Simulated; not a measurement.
# InCs2Ge6Na, PBE0: a self-consistent calculation at fixed positions

Program: an electronic-structure code (development build), plane waves with its own PAW datasets. The cell is a known structure type with other elements put in, then strained and with its atoms displaced. It was generated, and needn't be a real material.

## Input

Lengths are in Å, energies in eV and positions fractional. Keys for the starting density, mixing and convergence are left out.

```yaml
crystal:
  lattice:
    - [0.017589, 4.853393, 4.819436]
    - [4.880788, -0.017733, 4.854758]
    - [4.893748, 4.901674, -0.030692]
  atoms:
    - { symbol: In, position: [0.504391, 0.473488, 0.515626] }
    - { symbol: Cs, position: [0.282374, 0.279079, 0.221142] }
    - { symbol: Cs, position: [0.767342, 0.744418, 0.756537] }
    - { symbol: Ge, position: [0.707088, 0.262446, 0.272593] }
    - { symbol: Ge, position: [0.269745, 0.755232, 0.270329] }
    - { symbol: Ge, position: [0.257909, 0.734403, 0.73087] }
    - { symbol: Ge, position: [0.753292, 0.24083, 0.736115] }
    - { symbol: Ge, position: [0.254248, 0.274247, 0.727962] }
    - { symbol: Ge, position: [0.761266, 0.760888, 0.252659] }
    - { symbol: Na, position: [0.997631, 0.014895, 0.974475] }
kpoints:
  mp_grid: { grid: [2, 2, 2], shift: [0, 0, 0] }
magnetization:
  spin_polarized: false
scf:
  occupations: { method: gaussian, width: 0.0279 }
hamiltonian:
  pseudopotentials: { kind: paw }
  xc: pbe0
basis:
  ecutwfc: 420
```

## Result

The hybrid ran on the mesh above. Its free energy and density were then corrected to a 3×3×3 mesh, by adding the change that a PBE run showed between the two meshes.

- Free energy: -44199.3240 eV per cell, -4419.9324 eV per atom (its zero depends on the PAW datasets)
- Valence electrons: 124
- k-points at the start of the run: 8
- Spin: not polarised

Electrons near each atom are the smooth valence density's integral over a sphere (radii in Å: In 1.40, Cs 1.40, Ge 1.40, Na 1.40). The spheres may overlap, only waves up to 11 Å⁻¹ are summed, and the values aren't ionic charges.

| Atom | Electrons |
|---|---|
| In 1 | 12.60 |
| Cs 2 | 6.76 |
| Cs 3 | 6.77 |
| Ge 4 | 12.95 |
| Ge 5 | 12.78 |
| Ge 6 | 12.84 |
| Ge 7 | 12.86 |
| Ge 8 | 13.02 |
| Ge 9 | 12.61 |
| Na 10 | 8.91 |

Long-wave Fourier components of the smooth valence density, as its integral over the cell times exp(-iG·r), in electrons:

| h k l | d, Å | Re | Im |
|---|---|---|---|
| 0 0 1 | 5.661 | -9.24 | 2.45 |
| 0 1 0 | 5.642 | -6.14 | -2.38 |
| 1 1 1 | 5.614 | -7.27 | 0.25 |
| 1 0 0 | 5.587 | -7.97 | 0.18 |
| 1 0 1 | 4.886 | 30.3 | 5.90 |
| 0 1 1 | 4.878 | 30.5 | -0.07 |
| 1 1 0 | 4.852 | 30.5 | 8.54 |
| 0 1 -1 | 3.466 | 2.08 | 2.65 |
| 1 1 2 | 3.463 | 3.42 | -0.23 |
| 1 2 1 | 3.442 | 1.92 | 0.45 |
| 1 -1 0 | 3.442 | 2.75 | -0.41 |
| 1 0 -1 | 3.438 | 2.97 | -3.28 |
| 2 1 1 | 3.420 | 2.42 | 9.04 |
| 1 0 2 | 2.960 | -2.35 | 2.93 |

This state isn't known to be the ground state.
